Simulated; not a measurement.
# Cm2Cl6, PBE: a self-consistent calculation at fixed positions

Program: an electronic-structure code (development build), plane waves with its own PAW datasets. The cell is strained, with displaced atoms. It was generated, and needn't be a real material.

## Input

Lengths are in Å, energies in eV and positions fractional. Keys for the starting density, mixing and convergence are left out.

```yaml
crystal:
  lattice:
    - [3.749098, 6.442599, 0.005167]
    - [-3.765449, 6.45204, -0.004124]
    - [0.005273, 0.000342, 4.243601]
  atoms:
    - { symbol: Cm, position: [0.32392, 0.337895, 0.284657] }
    - { symbol: Cm, position: [0.665464, 0.67664, 0.739515] }
    - { symbol: Cl, position: [0.403827, 0.897339, 0.27152] }
    - { symbol: Cl, position: [0.080079, 0.304362, 0.756743] }
    - { symbol: Cl, position: [0.710487, 0.372105, 0.256141] }
    - { symbol: Cl, position: [0.610696, 0.077091, 0.739237] }
    - { symbol: Cl, position: [0.895284, 0.713893, 0.247159] }
    - { symbol: Cl, position: [0.290963, 0.622166, 0.797787] }
kpoints:
  mp_grid: { grid: [3, 3, 4], shift: [0.0, 0.0, 0.0] }
magnetization:
  spin_polarized: false
scf:
  occupations: { method: fermi_dirac }
  lower_state_search: "off"
hamiltonian:
  pseudopotentials: { kind: paw }
  xc: pbe
basis:
  ecutwfc: 420
```

## Result

- Free energy: -38871.6876 eV per cell, -4858.9610 eV per atom (its zero depends on the PAW datasets)
- Energy extrapolated to zero smearing: -38870.8860 eV per cell
- Valence electrons: 78
- k-points at the start of the run: 19
- Spin: not polarised

Electrons near each atom are the smooth valence density's integral over a sphere (radii in Å: Cm 1.40, Cl 1.28). The spheres may overlap, only waves up to 11 Å⁻¹ are summed, and the values aren't ionic charges.

| Atom | Electrons |
|---|---|
| Cm 1 | 15.25 |
| Cm 2 | 15.29 |
| Cl 3 | 6.24 |
| Cl 4 | 6.22 |
| Cl 5 | 6.19 |
| Cl 6 | 6.22 |
| Cl 7 | 6.22 |
| Cl 8 | 6.20 |

Long-wave Fourier components of the smooth valence density, as its integral over the cell times exp(-iG·r), in electrons:

| h k l | d, Å | Re | Im |
|---|---|---|---|
| 0 1 0 | 6.500 | -16.4 | 1.53 |
| 1 0 0 | 6.485 | -17.0 | 0.79 |
| 1 1 0 | 6.447 | -19.1 | 0.00 |
| 0 0 1 | 4.244 | -3.00 | 0.08 |
| 1 -1 0 | 3.757 | 12.3 | 3.44 |
| 1 2 0 | 3.735 | 12.5 | -1.29 |
| 2 1 0 | 3.727 | 14.1 | -0.33 |
| 0 1 -1 | 3.557 | 12.2 | 1.36 |
| 1 0 1 | 3.555 | -9.40 | 0.05 |
| 0 1 1 | 3.550 | -12.3 | 2.80 |
| 1 0 -1 | 3.547 | 13.6 | 0.39 |
| 1 1 1 | 3.545 | 14.4 | -1.23 |
| 1 1 -1 | 3.544 | -8.99 | 0.31 |
| 0 2 0 | 3.250 | -14.0 | 2.30 |

This state isn't known to be the ground state.
